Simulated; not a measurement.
# K4N4C4Se4, r2SCAN: a self-consistent calculation at fixed positions

Program: an electronic-structure code (development build), plane waves with its own PAW datasets. The cell is a known structure type with other elements put in, at an estimated volume. It was generated, and needn't be a real material.

## Input

Lengths are in Å, energies in eV and positions fractional. Keys for the starting density, mixing and convergence are left out.

```yaml
crystal:
  lattice:
    - [6.837904, 0.0, 0.0]
    - [0.0, 7.782479, 0.0]
    - [0.0, 0.0, 6.812236]
  atoms:
    - { symbol: K, position: [0.212, 0.0, 0.75] }
    - { symbol: K, position: [0.788, 0.5, 0.25] }
    - { symbol: K, position: [0.788, 0.0, 0.25] }
    - { symbol: K, position: [0.212, 0.5, 0.75] }
    - { symbol: "N", position: [0.08, 0.25, 0.4] }
    - { symbol: "N", position: [0.92, 0.25, 0.9] }
    - { symbol: "N", position: [0.08, 0.75, 0.1] }
    - { symbol: "N", position: [0.92, 0.75, 0.6] }
    - { symbol: C, position: [0.205, 0.25, 0.28] }
    - { symbol: C, position: [0.795, 0.25, 0.78] }
    - { symbol: C, position: [0.205, 0.75, 0.22] }
    - { symbol: C, position: [0.795, 0.75, 0.72] }
    - { symbol: Se, position: [0.385, 0.25, 0.095] }
    - { symbol: Se, position: [0.615, 0.25, 0.595] }
    - { symbol: Se, position: [0.385, 0.75, 0.405] }
    - { symbol: Se, position: [0.615, 0.75, 0.905] }
kpoints:
  mp_grid: { grid: [3, 3, 3], shift: [0.5, 0.0, 0.5] }
magnetization:
  spin_polarized: false
scf:
  occupations: { method: methfessel_paxton, width: 0.0185 }
  lower_state_search: "off"
hamiltonian:
  pseudopotentials: { kind: paw }
  xc: r2scan
basis:
  ecutwfc: 500
```

## Result

- Free energy: -30634.5942 eV per cell, -1914.6621 eV per atom (its zero depends on the PAW datasets)
- Energy extrapolated to zero smearing: -30634.5942 eV per cell
- Valence electrons: 136
- k-points at the start of the run: 8
- Spin: not polarised

Electrons near each atom are the smooth valence density's integral over a sphere (radii in Å: K 1.40, N 1.02, C 1.06, Se 1.40). The spheres may overlap, only waves up to 11 Å⁻¹ are summed, and the values aren't ionic charges.

| Atom | Electrons |
|---|---|
| K 1 | 7.81 |
| K 2 | 7.81 |
| K 3 | 7.81 |
| K 4 | 7.81 |
| N 5 | 5.29 |
| N 6 | 5.29 |
| N 7 | 5.29 |
| N 8 | 5.29 |
| C 9 | 4.73 |
| C 10 | 4.73 |
| C 11 | 4.73 |
| C 12 | 4.73 |
| Se 13 | 15.36 |
| Se 14 | 15.36 |
| Se 15 | 15.36 |
| Se 16 | 15.36 |

Long-wave Fourier components of the smooth valence density, as its integral over the cell times exp(-iG·r), in electrons:

| h k l | d, Å | Re | Im |
|---|---|---|---|
| 1 0 0 | 6.838 | -16.5 | 0.00 |
| 1 0 1 | 4.826 | -10.3 | 0.00 |
| 1 0 -1 | 4.826 | 10.3 | 0.00 |
| 1 1 1 | 4.101 | -19.8 | 0.00 |
| 1 1 -1 | 4.101 | -19.8 | 0.00 |
| 1 -1 1 | 4.101 | 19.8 | 0.00 |
| 1 -1 -1 | 4.101 | 19.8 | 0.00 |
| 0 2 0 | 3.891 | -52.7 | 0.00 |
| 2 0 0 | 3.419 | -14.2 | 0.00 |
| 0 0 2 | 3.406 | -9.48 | 0.00 |
| 1 2 0 | 3.382 | 24.1 | 0.00 |
| 1 -2 0 | 3.382 | 24.1 | 0.00 |
| 0 1 2 | 3.120 | -24.8 | 0.00 |
| 0 1 -2 | 3.120 | 24.8 | 0.00 |

This state isn't known to be the ground state.
